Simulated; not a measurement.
# Cs2F6Ni, r2SCAN +U: a self-consistent calculation at fixed positions

Program: an electronic-structure code (development build), plane waves with its own PAW datasets. The cell is a known structure type with other elements put in, at an estimated volume. It was generated, and needn't be a real material.

## Input

Lengths are in Å, energies in eV and positions fractional. Keys for the starting density, mixing and convergence are left out.

```yaml
crystal:
  lattice:
    - [0.0, 4.50296193, 4.50296193]
    - [4.50296193, 0.0, 4.50296193]
    - [4.50296193, 4.50296193, 0.0]
  atoms:
    - { symbol: Cs, position: [0.25, 0.25, 0.25] }
    - { symbol: Cs, position: [0.75, 0.75, 0.75] }
    - { symbol: F, position: [0.805, 0.195, 0.195] }
    - { symbol: F, position: [0.195, 0.805, 0.195] }
    - { symbol: F, position: [0.195, 0.805, 0.805] }
    - { symbol: F, position: [0.805, 0.195, 0.805] }
    - { symbol: F, position: [0.195, 0.195, 0.805] }
    - { symbol: F, position: [0.805, 0.805, 0.195] }
    - { symbol: Ni, position: [0.0, 0.0, 0.0] }
kpoints:
  mp_grid: { grid: [4, 4, 4], shift: [0.0, 0.0, 0.0] }
magnetization:
  spin_polarized: false
scf:
  occupations: { method: fermi_dirac }
  lower_state_search: "off"
hamiltonian:
  pseudopotentials: { kind: paw }
  xc: r2scan
  hubbard:
    projectors: all-electron-ortho-atomic
    sites: [{ species: Ni, l: d, u_eff: 5.92 }]
basis:
  ecutwfc: 500
```

## Result

- Free energy: -22077.7573 eV per cell, -2453.0841 eV per atom (its zero depends on the PAW datasets)
- Energy extrapolated to zero smearing: -22077.7573 eV per cell
- Valence electrons: 78
- k-points at the start of the run: 8
- Spin: not polarised

Electrons near each atom are the smooth valence density's integral over a sphere (radii in Å: Cs 1.40, F 0.96, Ni 1.38). The spheres may overlap, only waves up to 11 Å⁻¹ are summed, and the values aren't ionic charges.

| Atom | Electrons |
|---|---|
| Cs 1 | 6.68 |
| Cs 2 | 6.68 |
| F 3 | 6.73 |
| F 4 | 6.73 |
| F 5 | 6.73 |
| F 6 | 6.73 |
| F 7 | 6.73 |
| F 8 | 6.73 |
| Ni 9 | 20.24 |

Eigenvalues of the Hubbard occupation matrices (for one spin):

- Ni 9 3d: 0.46 0.46 1.00 1.00 1.00

Long-wave Fourier components of the smooth valence density, as its integral over the cell times exp(-iG·r), in electrons:

| h k l | d, Å | Re | Im |
|---|---|---|---|
| 0 0 1 | 5.200 | 29.1 | 0.00 |
| 0 1 0 | 5.200 | 29.1 | 0.00 |
| 1 0 0 | 5.200 | 29.1 | 0.00 |
| 1 1 1 | 5.200 | 29.1 | 0.00 |
| 0 1 1 | 4.503 | 20.3 | 0.00 |
| 1 0 1 | 4.503 | 20.3 | 0.00 |
| 1 1 0 | 4.503 | 20.3 | 0.00 |
| 1 2 1 | 3.184 | 14.1 | 0.00 |
| 2 1 1 | 3.184 | 14.1 | 0.00 |
| 0 1 -1 | 3.184 | 14.1 | 0.00 |
| 1 0 -1 | 3.184 | 14.1 | 0.00 |
| 1 1 2 | 3.184 | 14.1 | 0.00 |
| 1 -1 0 | 3.184 | 14.1 | 0.00 |
| 0 1 2 | 2.715 | 10.6 | 0.00 |

This state isn't known to be the ground state.
